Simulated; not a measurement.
# In4Pr2Au2, revPBE: a self-consistent calculation at fixed positions

Program: an electronic-structure code (development build), plane waves with its own PAW datasets. The cell is a known structure type with other elements put in, at an estimated volume. It was generated, and needn't be a real material.

## Input

Lengths are in Å, energies in eV and positions fractional. Keys for the starting density, mixing and convergence are left out.

```yaml
crystal:
  lattice:
    - [4.495084, 0.0, 0.0]
    - [0.0, 4.495084, 0.0]
    - [0.0, 0.0, 9.594494]
  atoms:
    - { symbol: In, position: [0.25, 0.25, 0.81824] }
    - { symbol: In, position: [0.75, 0.75, 0.18176] }
    - { symbol: Pr, position: [0.75, 0.75, 0.7625] }
    - { symbol: Pr, position: [0.25, 0.25, 0.2375] }
    - { symbol: In, position: [0.75, 0.25, 0.5] }
    - { symbol: In, position: [0.25, 0.75, 0.5] }
    - { symbol: Au, position: [0.75, 0.25, 0.0] }
    - { symbol: Au, position: [0.25, 0.75, 0.0] }
kpoints:
  mp_grid: { grid: [4, 4, 2], shift: [0.0, 0.0, 0.0] }
magnetization:
  spin_polarized: false
scf:
  occupations: { method: methfessel_paxton, width: 0.0173 }
  lower_state_search: "off"
hamiltonian:
  pseudopotentials: { kind: paw }
  xc: revpbe
basis:
  ecutwfc: 420
```

## Result

- Free energy: -62618.6574 eV per cell, -7827.3322 eV per atom (its zero depends on the PAW datasets)
- Energy extrapolated to zero smearing: -62618.6575 eV per cell
- Valence electrons: 116
- k-points at the start of the run: 12
- Spin: not polarised

Electrons near each atom are the smooth valence density's integral over a sphere (radii in Å: In 1.40, Pr 1.40, Au 1.40). The spheres may overlap, only waves up to 11 Å⁻¹ are summed, and the values aren't ionic charges.

| Atom | Electrons |
|---|---|
| In 1 | 11.57 |
| In 2 | 11.57 |
| Pr 3 | 10.44 |
| Pr 4 | 10.44 |
| In 5 | 11.44 |
| In 6 | 11.44 |
| Au 7 | 17.93 |
| Au 8 | 17.93 |

Long-wave Fourier components of the smooth valence density, as its integral over the cell times exp(-iG·r), in electrons:

| h k l | d, Å | Re | Im |
|---|---|---|---|
| 0 0 1 | 9.595 | 23.7 | 0.00 |
| 0 0 2 | 4.797 | 20.3 | 0.00 |
| 0 1 1 | 4.071 | 1.45 | 0.00 |
| 0 1 -1 | 4.071 | -1.45 | 0.00 |
| 1 0 1 | 4.071 | 1.45 | 0.00 |
| 1 0 -1 | 4.071 | -1.45 | 0.00 |
| 0 1 2 | 3.280 | 10.2 | 0.00 |
| 0 1 -2 | 3.280 | -10.2 | 0.00 |
| 1 0 2 | 3.280 | 10.2 | 0.00 |
| 1 0 -2 | 3.280 | -10.2 | 0.00 |
| 0 0 3 | 3.198 | -9.47 | 0.00 |
| 1 1 0 | 3.179 | 12.7 | 0.00 |
| 1 -1 0 | 3.179 | -12.7 | 0.00 |
| 1 1 1 | 3.017 | 1.25 | 0.00 |

This state isn't known to be the ground state.
